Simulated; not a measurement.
# AgHg5B2O7, PBE: a self-consistent calculation at fixed positions

Program: an electronic-structure code (development build), plane waves with its own PAW datasets. The cell is a crystal's, with a point defect. It was generated, and needn't be a real material.

## Input

Lengths are in Å, energies in eV and positions fractional. Keys for the starting density, mixing and convergence are left out.

```yaml
crystal:
  lattice:
    - [5.705442, 3.713758, 0.001606]
    - [5.705436, -3.713749, 0.000264]
    - [2.152252, -0.000971, -5.401285]
  atoms:
    - { symbol: Ag, position: [0.135451, 0.120711, 0.929775] }
    - { symbol: Hg, position: [0.908883, 0.864757, 0.044077] }
    - { symbol: Hg, position: [0.370827, 0.880313, 0.402105] }
    - { symbol: Hg, position: [0.134195, 0.649496, 0.567005] }
    - { symbol: Hg, position: [0.628981, 0.149937, 0.591142] }
    - { symbol: Hg, position: [0.875173, 0.360485, 0.411599] }
    - { symbol: B, position: [0.648745, 0.64434, 0.938053] }
    - { symbol: B, position: [0.347052, 0.363937, 0.118036] }
    - { symbol: O, position: [0.317964, 0.287748, 0.89466] }
    - { symbol: O, position: [0.657507, 0.706637, 0.119603] }
    - { symbol: O, position: [0.482678, 0.151557, 0.25206] }
    - { symbol: O, position: [0.840258, 0.547599, 0.707847] }
    - { symbol: O, position: [0.546562, 0.853928, 0.715025] }
    - { symbol: O, position: [0.145636, 0.476458, 0.289552] }
    - { symbol: O, position: [0.48465, 0.497539, 0.983808] }
kpoints:
  mp_grid: { grid: [3, 3, 4], shift: [0.5, 0.5, 0.0] }
magnetization:
  spin_polarized: false
scf:
  occupations: { method: fermi_dirac }
  lower_state_search: "off"
hamiltonian:
  pseudopotentials: { kind: paw }
  xc: pbe
basis:
  ecutwfc: 420
```

## Result

- Free energy: -80933.0627 eV per cell, -5395.5375 eV per atom (its zero depends on the PAW datasets)
- Energy extrapolated to zero smearing: -80932.9162 eV per cell
- Valence electrons: 167
- k-points at the start of the run: 19
- Spin: not polarised

Electrons near each atom are the smooth valence density's integral over a sphere (radii in Å: Ag 1.40, Hg 1.40, B 1.15, O 0.95). The spheres may overlap, only waves up to 11 Å⁻¹ are summed, and the values aren't ionic charges.

| Atom | Electrons |
|---|---|
| Ag 1 | 18.12 |
| Hg 2 | 18.51 |
| Hg 3 | 18.67 |
| Hg 4 | 18.63 |
| Hg 5 | 18.66 |
| Hg 6 | 18.68 |
| B 7 | 4.41 |
| B 8 | 4.55 |
| O 9 | 5.66 |
| O 10 | 5.92 |
| O 11 | 5.70 |
| O 12 | 5.56 |
| O 13 | 5.55 |
| O 14 | 5.73 |
| O 15 | 5.74 |

Long-wave Fourier components of the smooth valence density, as its integral over the cell times exp(-iG·r), in electrons:

| h k l | d, Å | Re | Im |
|---|---|---|---|
| 1 0 0 | 6.083 | 7.55 | -3.68 |
| 0 1 0 | 6.083 | 9.78 | 0.60 |
| 0 0 1 | 5.402 | -13.4 | -0.81 |
| 1 1 0 | 5.301 | -9.53 | 0.78 |
| 1 1 1 | 4.766 | -14.1 | 1.81 |
| 0 1 1 | 4.547 | 16.5 | 3.42 |
| 1 0 1 | 4.546 | 8.91 | -2.72 |
| 1 -1 0 | 3.714 | -19.7 | -7.15 |
| 1 0 -1 | 3.671 | 9.42 | -2.37 |
| 0 1 -1 | 3.670 | 8.19 | -0.97 |
| 1 2 1 | 3.267 | -7.37 | 2.62 |
| 2 1 1 | 3.267 | -2.61 | -0.60 |
| 1 1 -1 | 3.232 | 5.72 | -0.34 |
| 2 1 0 | 3.191 | 0.98 | 2.62 |

This state isn't known to be the ground state.
